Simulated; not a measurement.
# Ta2I4O2, r2SCAN: a self-consistent calculation at fixed positions

Program: an electronic-structure code (development build), plane waves with its own PAW datasets. The cell is a slab in vacuum. It was generated, and needn't be a real material.

## Input

Lengths are in Å, energies in eV and positions fractional. Keys for the starting density, mixing and convergence are left out.

```yaml
crystal:
  lattice:
    - [3.714065, 0.0, 0.0]
    - [-1.821512, 7.600989, 0.0]
    - [0.0, 0.0, 16.409046]
  atoms:
    - { symbol: Ta, position: [0.054886, 0.124147, 0.22776] }
    - { symbol: Ta, position: [0.996693, 0.017798, 0.048017] }
    - { symbol: I, position: [0.218599, 0.427577, 0.326439] }
    - { symbol: I, position: [0.967355, 0.945685, 0.386049] }
    - { symbol: I, position: [0.186736, 0.361558, 0.100951] }
    - { symbol: I, position: [0.901041, 0.782502, 0.175594] }
    - { symbol: O, position: [0.542006, 0.112622, 0.226774] }
    - { symbol: O, position: [0.512296, 0.026204, 0.048382] }
kpoints:
  mp_grid: { grid: [5, 3, 1], shift: [0.0, 0.5, 0.0] }
magnetization:
  spin_polarized: false
scf:
  occupations: { method: fermi_dirac }
  lower_state_search: "off"
hamiltonian:
  pseudopotentials: { kind: paw }
  xc: r2scan
basis:
  ecutwfc: 500
```

## Result

- Free energy: -51140.8090 eV per cell, -6392.6011 eV per atom (its zero depends on the PAW datasets)
- Energy extrapolated to zero smearing: -51140.7798 eV per cell
- Valence electrons: 106
- k-points at the start of the run: 8
- Spin: not polarised

Electrons near each atom are the smooth valence density's integral over a sphere (radii in Å: Ta 1.40, I 1.40, O 0.95). The spheres may overlap, only waves up to 11 Å⁻¹ are summed, and the values aren't ionic charges.

| Atom | Electrons |
|---|---|
| Ta 1 | 11.71 |
| Ta 2 | 11.74 |
| I 3 | 15.09 |
| I 4 | 15.06 |
| I 5 | 15.18 |
| I 6 | 15.17 |
| O 7 | 5.91 |
| O 8 | 5.91 |

Long-wave Fourier components of the smooth valence density, as the integral over the cell of the density times exp(-iG·r), in electrons:

| h k l | d, Å | Re | Im |
|---|---|---|---|
| 0 0 1 | 16.409 | 20.8 | -74.5 |
| 0 0 2 | 8.204 | -13.9 | -13.9 |
| 0 1 0 | 7.601 | 23.3 | -12.3 |
| 0 1 1 | 6.897 | -1.69 | -18.4 |
| 0 1 -1 | 6.897 | 14.8 | 4.22 |
| 0 1 2 | 5.576 | 3.60 | -1.63 |
| 0 1 -2 | 5.576 | 9.60 | 4.26 |
| 0 0 3 | 5.470 | 6.37 | -19.5 |
| 0 1 3 | 4.440 | -0.31 | -15.1 |
| 0 1 -3 | 4.440 | -0.75 | -4.43 |
| 0 0 4 | 4.102 | -14.3 | -9.22 |
| 0 2 0 | 3.800 | 17.3 | 17.2 |
| 0 2 1 | 3.703 | 5.94 | -9.66 |
| 0 2 -1 | 3.703 | -15.2 | 2.74 |

This state isn't known to be the ground state.
